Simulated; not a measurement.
# HgSe4Cd, a composed functional: a self-consistent calculation at fixed positions

Program: an electronic-structure code (development build), plane waves with its own PAW datasets. The cell is a known structure type with other elements put in, at an estimated volume. It was generated, and needn't be a real material.

## Input

Lengths are in Å, energies in eV and positions fractional. Keys for the starting density, mixing and convergence are left out.

```yaml
crystal:
  lattice:
    - [0.0, 0.0, 4.588852]
    - [6.083143, -6.083143, 2.294426]
    - [6.083143, 6.083143, -2.294426]
  atoms:
    - { symbol: Hg, position: [0.0, 0.0, 0.0] }
    - { symbol: Se, position: [0.424, 0.014, 0.282] }
    - { symbol: Se, position: [0.562, 0.282, 0.986] }
    - { symbol: Se, position: [0.156, 0.986, 0.718] }
    - { symbol: Se, position: [0.858, 0.718, 0.014] }
    - { symbol: Cd, position: [0.75, 0.5, 0.5] }
kpoints:
  mp_grid: { grid: [3, 1, 1], shift: [0, 0, 0] }
magnetization:
  spin_polarized: false
scf:
  occupations: { method: fermi_dirac }
hamiltonian:
  pseudopotentials: { kind: paw }
  xc: { preset: r2scan0, exx: 0.139 }
basis:
  ecutwfc: 500
```

## Result

The hybrid ran on the mesh above. Its free energy and density were then corrected to a 4×2×2 mesh, by adding the change that an r2SCAN run showed between the two meshes.

- Free energy: -43995.6955 eV per cell, -7332.6159 eV per atom (its zero depends on the PAW datasets)
- Valence electrons: 104
- k-points at the start of the run: 2
- Spin: not polarised

Electrons near each atom are the smooth valence density's integral over a sphere (radii in Å: Hg 1.40, Se 1.40, Cd 1.40). The spheres may overlap, only waves up to 11 Å⁻¹ are summed, and the values aren't ionic charges.

| Atom | Electrons |
|---|---|
| Hg 1 | 18.42 |
| Se 2 | 14.55 |
| Se 3 | 14.55 |
| Se 4 | 14.54 |
| Se 5 | 14.54 |
| Cd 6 | 18.50 |

Long-wave Fourier components of the smooth valence density, as its integral over the cell times exp(-iG·r), in electrons:

| h k l | d, Å | Re | Im |
|---|---|---|---|
| 0 0 1 | 8.603 | 24.0 | 0.01 |
| 0 1 0 | 8.603 | 24.1 | 0.01 |
| 0 1 1 | 6.083 | 23.9 | 0.00 |
| 0 1 -1 | 6.083 | 23.8 | 0.00 |
| 0 0 2 | 4.301 | 33.3 | -0.02 |
| 0 2 0 | 4.301 | 33.2 | -0.01 |
| 1 0 0 | 4.294 | 7.37 | 14.4 |
| 1 0 -1 | 4.294 | 7.43 | -14.4 |
| 1 1 0 | 4.294 | 7.43 | -14.4 |
| 1 1 -1 | 4.294 | 7.48 | 14.4 |
| 0 1 -2 | 3.847 | -33.3 | 0.03 |
| 0 2 -1 | 3.847 | -23.1 | -0.01 |
| 0 1 2 | 3.847 | -23.1 | 0.01 |
| 0 2 1 | 3.847 | -33.3 | -0.02 |

This state isn't known to be the ground state.
